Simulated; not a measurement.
# P8Sc8, LDA: a self-consistent calculation at fixed positions

Program: an electronic-structure code (development build), plane waves with its own PAW datasets. The cell is strained, with displaced atoms. It was generated, and needn't be a real material.

## Input

Lengths are in Å, energies in eV and positions fractional. Keys for the starting density, mixing and convergence are left out.

```yaml
crystal:
  lattice:
    - [0.040837, 5.439717, 5.306196]
    - [5.434885, -0.027637, 5.37467]
    - [5.321807, 5.395113, 0.085441]
  atoms:
    - { symbol: P, position: [0.276464, 0.250684, 0.255808] }
    - { symbol: P, position: [0.234703, 0.23347, 0.768211] }
    - { symbol: P, position: [0.210439, 0.799198, 0.22827] }
    - { symbol: P, position: [0.265125, 0.737075, 0.773407] }
    - { symbol: P, position: [0.705847, 0.243787, 0.281883] }
    - { symbol: P, position: [0.782241, 0.262148, 0.74486] }
    - { symbol: P, position: [0.70586, 0.752593, 0.250382] }
    - { symbol: P, position: [0.728637, 0.771466, 0.747148] }
    - { symbol: Sc, position: [0.974299, 0.009401, 0.976148] }
    - { symbol: Sc, position: [0.01138, 0.012638, 0.485688] }
    - { symbol: Sc, position: [0.998305, 0.490199, 0.006273] }
    - { symbol: Sc, position: [0.978671, 0.501829, 0.497224] }
    - { symbol: Sc, position: [0.455485, 0.996574, 0.022311] }
    - { symbol: Sc, position: [0.484666, 0.008534, 0.500013] }
    - { symbol: Sc, position: [0.524674, 0.517462, 0.953448] }
    - { symbol: Sc, position: [0.535983, 0.465838, 0.479317] }
kpoints:
  mp_grid: { grid: [3, 3, 3], shift: [0.0, 0.0, 0.5] }
magnetization:
  spin_polarized: false
scf:
  occupations: { method: gaussian, width: 0.0667 }
  lower_state_search: "off"
hamiltonian:
  pseudopotentials: { kind: paw }
  xc: lda
basis:
  ecutwfc: 420
```

## Result

- Free energy: -22540.9885 eV per cell, -1408.8118 eV per atom (its zero depends on the PAW datasets)
- Energy extrapolated to zero smearing: -22540.9880 eV per cell
- Valence electrons: 128
- k-points at the start of the run: 14
- Spin: not polarised

Electrons near each atom are the smooth valence density's integral over a sphere (radii in Å: P 1.39, Sc 1.40). The spheres may overlap, only waves up to 11 Å⁻¹ are summed, and the values aren't ionic charges.

| Atom | Electrons |
|---|---|
| P 1 | 4.64 |
| P 2 | 4.61 |
| P 3 | 4.62 |
| P 4 | 4.62 |
| P 5 | 4.75 |
| P 6 | 4.86 |
| P 7 | 4.63 |
| P 8 | 4.60 |
| Sc 9 | 9.76 |
| Sc 10 | 9.54 |
| Sc 11 | 9.46 |
| Sc 12 | 9.65 |
| Sc 13 | 9.76 |
| Sc 14 | 9.81 |
| Sc 15 | 9.78 |
| Sc 16 | 9.73 |

Long-wave Fourier components of the smooth valence density, as the integral over the cell of the density times exp(-iG·r), in electrons:

| h k l | d, Å | Re | Im |
|---|---|---|---|
| 0 1 0 | 6.272 | 2.03 | -3.21 |
| 1 1 1 | 6.230 | 2.48 | 1.59 |
| 1 0 0 | 6.164 | -1.14 | 2.01 |
| 0 0 1 | 6.096 | -0.04 | 0.26 |
| 1 0 1 | 5.431 | -0.05 | -1.77 |
| 0 1 1 | 5.356 | -0.38 | 1.91 |
| 1 1 0 | 5.296 | -0.05 | -8.91 |
| 1 -1 0 | 3.839 | -0.16 | -5.94 |
| 1 2 1 | 3.821 | -0.41 | -0.01 |
| 2 1 1 | 3.798 | -1.10 | 6.32 |
| 1 1 2 | 3.788 | -1.05 | 7.04 |
| 0 1 -1 | 3.785 | 0.67 | 5.92 |
| 1 0 -1 | 3.713 | 1.37 | -4.01 |
| 1 -1 1 | 3.281 | -3.00 | 7.16 |

This state isn't known to be the ground state.
